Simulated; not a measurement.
# Rb2F2, PBE: a self-consistent calculation at fixed positions

Program: an electronic-structure code (development build), plane waves with its own PAW datasets. The cell is strained, with displaced atoms. It was generated, and needn't be a real material.

## Input

Lengths are in Å, energies in eV and positions fractional. Keys for the starting density, mixing and convergence are left out.

```yaml
crystal:
  lattice:
    - [-2.875738, -0.064795, 2.909992]
    - [2.804376, 0.080843, 2.838631]
    - [0.145639, 5.618477, 0.016048]
  atoms:
    - { symbol: Rb, position: [0.998927, 0.99135, 0.98815] }
    - { symbol: Rb, position: [0.515273, 0.506151, 0.513592] }
    - { symbol: F, position: [0.988552, 0.964753, 0.513352] }
    - { symbol: F, position: [0.491912, 0.496595, 0.999664] }
kpoints:
  mp_grid: { grid: [5, 5, 3], shift: [0.5, 0.0, 0.0] }
magnetization:
  spin_polarized: false
scf:
  occupations: { method: fermi_dirac }
  lower_state_search: "off"
hamiltonian:
  pseudopotentials: { kind: paw }
  xc: pbe
basis:
  ecutwfc: 420
```

## Result

- Free energy: -8156.4158 eV per cell, -2039.1040 eV per atom (its zero depends on the PAW datasets)
- Energy extrapolated to zero smearing: -8156.4158 eV per cell
- Valence electrons: 32
- k-points at the start of the run: 38
- Spin: not polarised

Electrons near each atom are the smooth valence density's integral over a sphere (radii in Å: Rb 1.40, F 0.96). The spheres may overlap, only waves up to 11 Å⁻¹ are summed, and the values aren't ionic charges.

| Atom | Electrons |
|---|---|
| Rb 1 | 7.48 |
| Rb 2 | 7.49 |
| F 3 | 6.68 |
| F 4 | 6.68 |

Long-wave Fourier components of the smooth valence density, as the integral over the cell of the density times exp(-iG·r), in electrons:

| h k l | d, Å | Re | Im |
|---|---|---|---|
| 0 0 1 | 5.613 | 0.03 | 1.68 |
| 1 0 0 | 4.089 | 0.02 | 0.72 |
| 0 1 0 | 3.987 | -0.16 | 1.77 |
| 1 0 -1 | 3.357 | -2.21 | -1.58 |
| 0 1 1 | 3.315 | -2.35 | -0.92 |
| 1 0 1 | 3.255 | -2.49 | -0.69 |
| 0 1 -1 | 3.190 | -2.23 | -1.72 |
| 1 1 0 | 2.874 | 18.6 | 1.69 |
| 1 -1 0 | 2.837 | 18.6 | -1.06 |
| 0 0 2 | 2.806 | 18.3 | -0.96 |
| 1 -1 -1 | 2.586 | -0.01 | -0.02 |
| 1 1 1 | 2.565 | 0.14 | 0.48 |
| 1 1 -1 | 2.551 | 0.34 | -1.39 |
| 1 -1 1 | 2.481 | 0.16 | 1.82 |

This state isn't known to be the ground state.
